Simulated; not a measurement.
# Lu2, PBE: a self-consistent calculation at fixed positions

Program: an electronic-structure code (development build), plane waves with its own PAW datasets. The cell is a known structure type with other elements put in, at an estimated volume. It was generated, and needn't be a real material.

## Input

Lengths are in Å, energies in eV and positions fractional. Keys for the starting density, mixing and convergence are left out.

```yaml
crystal:
  lattice:
    - [1.700057, 2.944582, 0.0]
    - [-1.700057, 2.944582, 0.0]
    - [0.0, 0.0, 10.967669]
  atoms:
    - { symbol: Lu, position: [0.33333, 0.33334, 0.25] }
    - { symbol: Lu, position: [0.66666, 0.66667, 0.75] }
kpoints:
  mp_grid: { grid: [6, 6, 2], shift: [0.0, 0.0, 0.5] }
magnetization:
  spin_polarized: false
scf:
  occupations: { method: fermi_dirac }
  lower_state_search: "off"
hamiltonian:
  pseudopotentials: { kind: paw }
  xc: pbe
basis:
  ecutwfc: 420
```

## Result

- Free energy: -29462.1210 eV per cell, -14731.0605 eV per atom (its zero depends on the PAW datasets)
- Energy extrapolated to zero smearing: -29462.0150 eV per cell
- Valence electrons: 50
- k-points at the start of the run: 7
- Spin: not polarised

Electrons near each atom are the smooth valence density's integral over a sphere (radii in Å: Lu 1.40). The spheres may overlap, only waves up to 11 Å⁻¹ are summed, and the values aren't ionic charges.

| Atom | Electrons |
|---|---|
| Lu 1 | 22.75 |
| Lu 2 | 22.75 |

Long-wave Fourier components of the smooth valence density, as its integral over the cell times exp(-iG·r), in electrons:

| h k l | d, Å | Re | Im |
|---|---|---|---|
| 0 0 2 | 5.484 | -43.4 | 0.00 |
| 1 0 0 | 2.945 | -16.8 | 0.00 |
| 0 1 0 | 2.945 | -16.8 | 0.00 |
| 1 1 0 | 2.945 | -16.8 | 0.00 |
| 1 0 1 | 2.844 | -28.5 | 0.00 |
| 1 0 -1 | 2.844 | 28.5 | 0.00 |
| 1 1 1 | 2.844 | 28.5 | 0.00 |
| 1 1 -1 | 2.844 | -28.5 | 0.00 |
| 0 1 1 | 2.844 | -28.5 | 0.00 |
| 0 1 -1 | 2.844 | 28.5 | 0.00 |
| 0 0 4 | 2.742 | 33.0 | 0.00 |
| 1 0 2 | 2.594 | 15.6 | 0.00 |
| 1 0 -2 | 2.594 | 15.6 | 0.00 |
| 1 1 2 | 2.594 | 15.6 | 0.00 |

This state isn't known to be the ground state.
